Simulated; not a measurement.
# Sr2F2Cl2, a composed functional: a self-consistent calculation at fixed positions

Program: an electronic-structure code (development build), plane waves with its own PAW datasets. The cell matches entry 9013892 of the Crystallography Open Database, at 1.007 times its volume per atom.

## Input

Lengths are in Å, energies in eV and positions fractional. Keys for the starting density, mixing and convergence are left out.

```yaml
crystal:
  lattice:
    - [4.135426, 0.0, 0.0]
    - [0.0, 4.135426, 0.0]
    - [0.0, 0.0, 6.973965]
  atoms:
    - { symbol: Sr, position: [0.25, 0.25, 0.2015] }
    - { symbol: Sr, position: [0.75, 0.75, 0.7985] }
    - { symbol: F, position: [0.75, 0.25, 0.0] }
    - { symbol: F, position: [0.25, 0.75, 0.0] }
    - { symbol: Cl, position: [0.25, 0.25, 0.6429] }
    - { symbol: Cl, position: [0.75, 0.75, 0.3571] }
kpoints:
  mp_grid: { grid: [4, 4, 3], shift: [0.5, 0.5, 0.0] }
magnetization:
  spin_polarized: false
scf:
  occupations: { method: fermi_dirac }
  lower_state_search: "off"
hamiltonian:
  pseudopotentials: { kind: paw }
  xc: { exchange: r2scan, correlation: pbe }
basis:
  ecutwfc: 500
```

## Result

- Free energy: -10912.2091 eV per cell, -1818.7015 eV per atom (its zero depends on the PAW datasets)
- Energy extrapolated to zero smearing: -10912.2091 eV per cell
- Valence electrons: 48
- k-points at the start of the run: 6
- Spin: not polarised

Electrons near each atom are the smooth valence density's integral over a sphere (radii in Å: Sr 1.40, F 0.96, Cl 1.28). The spheres may overlap, only waves up to 11 Å⁻¹ are summed, and the values aren't ionic charges.

| Atom | Electrons |
|---|---|
| Sr 1 | 7.99 |
| Sr 2 | 7.99 |
| F 3 | 6.78 |
| F 4 | 6.78 |
| Cl 5 | 6.29 |
| Cl 6 | 6.29 |

Long-wave Fourier components of the smooth valence density, as its integral over the cell times exp(-iG·r), in electrons:

| h k l | d, Å | Re | Im |
|---|---|---|---|
| 0 0 1 | 6.974 | 10.7 | 0.00 |
| 0 1 1 | 3.557 | -3.68 | 0.00 |
| 0 1 -1 | 3.557 | 3.68 | 0.00 |
| 1 0 1 | 3.557 | -3.68 | 0.00 |
| 1 0 -1 | 3.557 | 3.68 | 0.00 |
| 0 0 2 | 3.487 | 1.13 | 0.00 |
| 1 1 0 | 2.924 | -4.90 | 0.00 |
| 1 -1 0 | 2.924 | 4.90 | 0.00 |
| 1 1 1 | 2.697 | 11.8 | 0.00 |
| 1 1 -1 | 2.697 | 11.8 | 0.00 |
| 1 -1 1 | 2.697 | -11.8 | 0.00 |
| 1 -1 -1 | 2.697 | -11.8 | 0.00 |
| 0 1 2 | 2.666 | -10.3 | 0.00 |
| 0 1 -2 | 2.666 | 10.3 | 0.00 |

This state isn't known to be the ground state.
